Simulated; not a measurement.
# Ni2Cl4, PBE with spin-orbit coupling: a self-consistent calculation at fixed positions

Program: an electronic-structure code (development build), plane waves with its own PAW datasets. The cell matches entry 9009132 of the Crystallography Open Database, at 1.035 times its volume per atom.

## Input

Lengths are in Å, energies in eV and positions fractional. Keys for the starting density, mixing and convergence are left out.

```yaml
crystal:
  lattice:
    - [0.0, 2.06906553, 11.68945756]
    - [-1.7918563, -1.03452265, 11.68945756]
    - [1.7918563, -1.03452265, 11.68945756]
  atoms:
    - { symbol: Ni, position: [0.0, 0.0, 0.0], spin: 2, spin_axis: [0.15094, -0.08715, 0.98469] }
    - { symbol: Ni, position: [0.5, 0.5, 0.5], spin: -2, spin_axis: [0.15094, -0.08715, 0.98469] }
    - { symbol: Cl, position: [0.125, 0.125, 0.125] }
    - { symbol: Cl, position: [0.625, 0.625, 0.625] }
    - { symbol: Cl, position: [0.375, 0.375, 0.375] }
    - { symbol: Cl, position: [0.875, 0.875, 0.875] }
kpoints:
  mp_grid: { grid: [6, 6, 6], shift: [0.0, 0.0, 0.0] }
magnetization:
  noncollinear: true
  spin_orbit: true
scf:
  occupations: { method: fermi_dirac, width: 0.0258 }
hamiltonian:
  pseudopotentials: { kind: paw_fr }
  xc: pbe
basis:
  ecutwfc: 420
```

## Result

- Free energy: -16001.3183 eV per cell, -2666.8864 eV per atom (its zero depends on the PAW datasets)
- Energy extrapolated to zero smearing: -16001.3183 eV per cell
- Valence electrons: 64
- k-points at the start of the run: 112
- Spin: spinor wavefunctions
- Total spin moment of the cell: about (0.0, 0.0, 0.0) μB

Electrons near each atom are the smooth valence density's integral over a sphere (radii in Å: Ni 1.38, Cl 1.28). The spheres may overlap, only waves up to 11 Å⁻¹ are summed, and the values aren't ionic charges. The spin moments are the program's own, under a smooth weight round each atom that overlaps its neighbours', so an atom can show some of a neighbour's spin and they needn't add up to the total.

| Atom | Electrons | Spin moment (x, y, z), μB |
|---|---|---|
| Ni 1 | 16.99 | 0.20, -0.12, 1.44 |
| Ni 2 | 16.99 | -0.20, 0.12, -1.44 |
| Cl 3 | 6.16 | -0.03, 0.02, -0.19 |
| Cl 4 | 6.16 | 0.03, -0.02, 0.19 |
| Cl 5 | 6.16 | 0.03, -0.02, 0.19 |
| Cl 6 | 6.16 | -0.03, 0.02, -0.19 |

Long-wave Fourier components of the smooth valence density, as its integral over the cell times exp(-iG·r), in electrons:

| h k l | d, Å | Re | Im |
|---|---|---|---|
| 2 2 2 | 5.845 | 32.7 | 0.00 |
| 0 1 1 | 3.056 | 27.1 | 0.00 |
| 1 0 1 | 3.056 | 27.1 | 0.00 |
| 1 1 0 | 3.056 | 27.1 | 0.00 |
| 2 1 1 | 2.926 | 13.2 | 0.00 |
| 1 1 2 | 2.926 | 13.2 | 0.00 |
| 1 2 1 | 2.926 | 13.2 | 0.00 |
| 4 4 4 | 2.922 | 13.2 | 0.00 |
| 3 2 3 | 2.533 | 35.0 | 0.00 |
| 3 3 2 | 2.533 | 35.0 | 0.00 |
| 2 3 3 | 2.533 | 35.0 | 0.00 |
| 4 3 3 | 2.324 | 23.2 | 0.00 |
| 3 3 4 | 2.324 | 23.2 | 0.00 |
| 3 4 3 | 2.324 | 23.2 | 0.00 |

This state isn't known to be the ground state.
